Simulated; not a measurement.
# Ba4Te4Zn2, a composed functional: a self-consistent calculation at fixed positions

Program: an electronic-structure code (development build), plane waves with its own PAW datasets. The cell is a known structure type with other elements put in, at an estimated volume. It was generated, and needn't be a real material.

## Input

Lengths are in Å, energies in eV and positions fractional. Keys for the starting density, mixing and convergence are left out.

```yaml
crystal:
  lattice:
    - [0.0, 0.0, 7.177364]
    - [7.287504, -3.708413, 3.588682]
    - [7.287504, 3.708413, -3.588682]
  atoms:
    - { symbol: Ba, position: [0.29777, 0.06494, 0.66048] }
    - { symbol: Ba, position: [0.70223, 0.93506, 0.33952] }
    - { symbol: Ba, position: [0.20223, 0.66048, 0.06494] }
    - { symbol: Ba, position: [0.79777, 0.33952, 0.93506] }
    - { symbol: Te, position: [0.29336, 0.81765, 0.40437] }
    - { symbol: Te, position: [0.70664, 0.18235, 0.59563] }
    - { symbol: Te, position: [0.20664, 0.40437, 0.81765] }
    - { symbol: Te, position: [0.79336, 0.59563, 0.18235] }
    - { symbol: Zn, position: [0.25, 0.5, 0.5] }
    - { symbol: Zn, position: [0.75, 0.5, 0.5] }
kpoints:
  mp_grid: { grid: [4, 3, 3], shift: [0.5, 0.5, 0.5] }
magnetization:
  spin_polarized: false
scf:
  occupations: { method: fermi_dirac }
  lower_state_search: "off"
hamiltonian:
  pseudopotentials: { kind: paw }
  xc: { exchange: r2scan, correlation: pbesol }
basis:
  ecutwfc: 500
```

## Result

- Free energy: -58589.2684 eV per cell, -5858.9268 eV per atom (its zero depends on the PAW datasets)
- Energy extrapolated to zero smearing: -58589.1891 eV per cell
- Valence electrons: 128
- k-points at the start of the run: 12
- Spin: not polarised

Electrons near each atom are the smooth valence density's integral over a sphere (radii in Å: Ba 1.40, Te 1.40, Zn 1.40). The spheres may overlap, only waves up to 11 Å⁻¹ are summed, and the values aren't ionic charges.

| Atom | Electrons |
|---|---|
| Ba 1 | 7.33 |
| Ba 2 | 7.33 |
| Ba 3 | 7.33 |
| Ba 4 | 7.33 |
| Te 5 | 14.14 |
| Te 6 | 14.14 |
| Te 7 | 14.14 |
| Te 8 | 14.14 |
| Zn 9 | 11.18 |
| Zn 10 | 11.18 |

Long-wave Fourier components of the smooth valence density, as its integral over the cell times exp(-iG·r), in electrons:

| h k l | d, Å | Re | Im |
|---|---|---|---|
| 0 1 1 | 7.287 | 27.5 | 0.00 |
| 0 0 1 | 6.610 | -27.9 | 0.00 |
| 0 1 0 | 6.610 | -27.9 | 0.00 |
| 1 1 1 | 4.210 | -25.1 | 0.00 |
| 1 2 0 | 4.210 | 25.1 | 0.00 |
| 1 -1 -1 | 4.210 | 25.1 | 0.00 |
| 1 0 -2 | 4.210 | -25.1 | 0.00 |
| 0 1 2 | 4.064 | -18.3 | 0.00 |
| 0 2 1 | 4.064 | -18.3 | 0.00 |
| 0 1 -1 | 3.708 | -34.9 | 0.00 |
| 0 2 2 | 3.644 | -40.1 | 0.00 |
| 2 1 -1 | 3.589 | 42.9 | 0.00 |
| 0 0 2 | 3.305 | 13.7 | 0.00 |
| 0 2 0 | 3.305 | 13.7 | 0.00 |

This state isn't known to be the ground state.
